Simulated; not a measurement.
# Li2Ge2Tb2, HSE06: a self-consistent calculation at fixed positions

Program: an electronic-structure code (development build), plane waves with its own PAW datasets. The cell is a known structure type with other elements put in, at an estimated volume. It was generated, and needn't be a real material.

## Input

Lengths are in Å, energies in eV and positions fractional. Keys for the starting density, mixing and convergence are left out.

```yaml
crystal:
  lattice:
    - [3.942237, 0.0, 0.0]
    - [0.0, 3.942237, 0.0]
    - [0.0, 0.0, 7.452088]
  atoms:
    - { symbol: Li, position: [0.75, 0.25, 0.0] }
    - { symbol: Li, position: [0.25, 0.75, 0.0] }
    - { symbol: Ge, position: [0.25, 0.25, 0.247] }
    - { symbol: Ge, position: [0.75, 0.75, 0.753] }
    - { symbol: Tb, position: [0.25, 0.25, 0.656] }
    - { symbol: Tb, position: [0.75, 0.75, 0.344] }
kpoints:
  mp_grid: { grid: [3, 3, 1], shift: [0, 0, 0] }
magnetization:
  spin_polarized: false
scf:
  occupations: { method: gaussian, width: 0.2584 }
hamiltonian:
  pseudopotentials: { kind: paw }
  xc: hse06
basis:
  ecutwfc: 420
```

## Result

The hybrid ran on the mesh above. Its free energy and density were then corrected to a 5×5×3 mesh, by adding the change that a PBE run showed between the two meshes.

- Free energy: -28881.7971 eV per cell, -4813.6328 eV per atom (its zero depends on the PAW datasets)
- Valence electrons: 72
- Spin: not polarised

Electrons near each atom are the smooth valence density's integral over a sphere (radii in Å: Li 1.40, Ge 1.40, Tb 1.40). The spheres may overlap, only waves up to 11 Å⁻¹ are summed, and the values aren't ionic charges.

| Atom | Electrons |
|---|---|
| Li 1 | 2.91 |
| Li 2 | 2.91 |
| Ge 3 | 13.13 |
| Ge 4 | 13.13 |
| Tb 5 | 16.72 |
| Tb 6 | 16.72 |

Long-wave Fourier components of the smooth valence density, as its integral over the cell times exp(-iG·r), in electrons:

| h k l | d, Å | Re | Im |
|---|---|---|---|
| 0 0 1 | 7.452 | -13.2 | 0.00 |
| 0 0 2 | 3.726 | -27.9 | 0.00 |
| 0 1 1 | 3.485 | -0.03 | 0.00 |
| 0 1 -1 | 3.485 | 0.03 | 0.00 |
| 1 0 1 | 3.485 | -0.03 | 0.00 |
| 1 0 -1 | 3.485 | 0.03 | 0.00 |
| 1 1 0 | 2.788 | -36.4 | 0.00 |
| 1 -1 0 | 2.788 | 36.4 | 0.00 |
| 0 1 2 | 2.708 | -20.3 | -0.01 |
| 0 1 -2 | 2.708 | 20.3 | -0.03 |
| 1 0 2 | 2.708 | -20.3 | 0.01 |
| 1 0 -2 | 2.708 | 20.3 | 0.03 |
| 1 1 1 | 2.611 | 14.6 | 0.00 |
| 1 1 -1 | 2.611 | 14.6 | 0.00 |

A later search on this cell and these settings reached a lower state, so the state above isn't the ground state.
